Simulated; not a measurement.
# PdCs2I6, r2SCAN: a self-consistent calculation at fixed positions

Program: an electronic-structure code (development build), plane waves with its own PAW datasets. The cell is strained, with displaced atoms. It was generated, and needn't be a real material.

## Input

Lengths are in Å, energies in eV and positions fractional. Keys for the starting density, mixing and convergence are left out.

```yaml
crystal:
  lattice:
    - [-4.291176, 4.526661, 4.977489]
    - [4.296156, -4.523629, 4.979384]
    - [4.354839, 4.587292, -4.97454]
  atoms:
    - { symbol: Pd, position: [0.998893, 0.021845, 0.008999] }
    - { symbol: Cs, position: [0.740971, 0.254369, 0.496992] }
    - { symbol: Cs, position: [0.256994, 0.764268, 0.510502] }
    - { symbol: I, position: [0.787354, 0.780748, 0.597326] }
    - { symbol: I, position: [0.792777, 0.220732, 0.027003] }
    - { symbol: I, position: [0.206858, 0.194081, 0.422962] }
    - { symbol: I, position: [0.219467, 0.804667, 0.999436] }
    - { symbol: I, position: [0.648626, 0.637563, 0.993407] }
    - { symbol: I, position: [0.327398, 0.360912, 0.981387] }
kpoints:
  mp_grid: { grid: [3, 3, 3], shift: [0.5, 0.5, 0.5] }
magnetization:
  spin_polarized: false
scf:
  occupations: { method: cold, width: 0.0185 }
  lower_state_search: "off"
hamiltonian:
  pseudopotentials: { kind: paw }
  xc: r2scan
basis:
  ecutwfc: 500
```

## Result

- Free energy: -63533.6050 eV per cell, -7059.2894 eV per atom (its zero depends on the PAW datasets)
- Energy extrapolated to zero smearing: -63533.6050 eV per cell
- Valence electrons: 138
- k-points at the start of the run: 14
- Spin: not polarised

Electrons near each atom are the smooth valence density's integral over a sphere (radii in Å: Pd 1.40, Cs 1.40, I 1.40). The spheres may overlap, only waves up to 11 Å⁻¹ are summed, and the values aren't ionic charges.

| Atom | Electrons |
|---|---|
| Pd 1 | 17.28 |
| Cs 2 | 6.67 |
| Cs 3 | 6.67 |
| I 4 | 15.12 |
| I 5 | 15.14 |
| I 6 | 15.12 |
| I 7 | 15.09 |
| I 8 | 14.96 |
| I 9 | 14.96 |

Long-wave Fourier components of the smooth valence density, as its integral over the cell times exp(-iG·r), in electrons:

| h k l | d, Å | Re | Im |
|---|---|---|---|
| 1 0 0 | 6.725 | 14.1 | -1.23 |
| 0 1 -1 | 6.721 | 14.8 | 1.42 |
| 0 1 0 | 6.534 | 13.1 | -2.30 |
| 1 0 -1 | 6.527 | 12.4 | 2.00 |
| 0 0 1 | 6.319 | 36.4 | 0.90 |
| 1 -1 0 | 6.229 | 35.3 | 0.62 |
| 1 1 -1 | 4.978 | 50.9 | 2.64 |
| 1 -1 1 | 4.557 | 5.68 | 9.35 |
| 1 -1 -1 | 4.325 | 4.02 | 0.51 |
| 1 1 0 | 3.913 | 18.3 | -7.80 |
| 1 1 -2 | 3.908 | 20.9 | -3.30 |
| 0 2 -1 | 3.890 | 23.0 | 3.28 |
| 2 0 -1 | 3.888 | 14.3 | 2.89 |
| 1 0 1 | 3.757 | -7.37 | -2.64 |

This state isn't known to be the ground state.
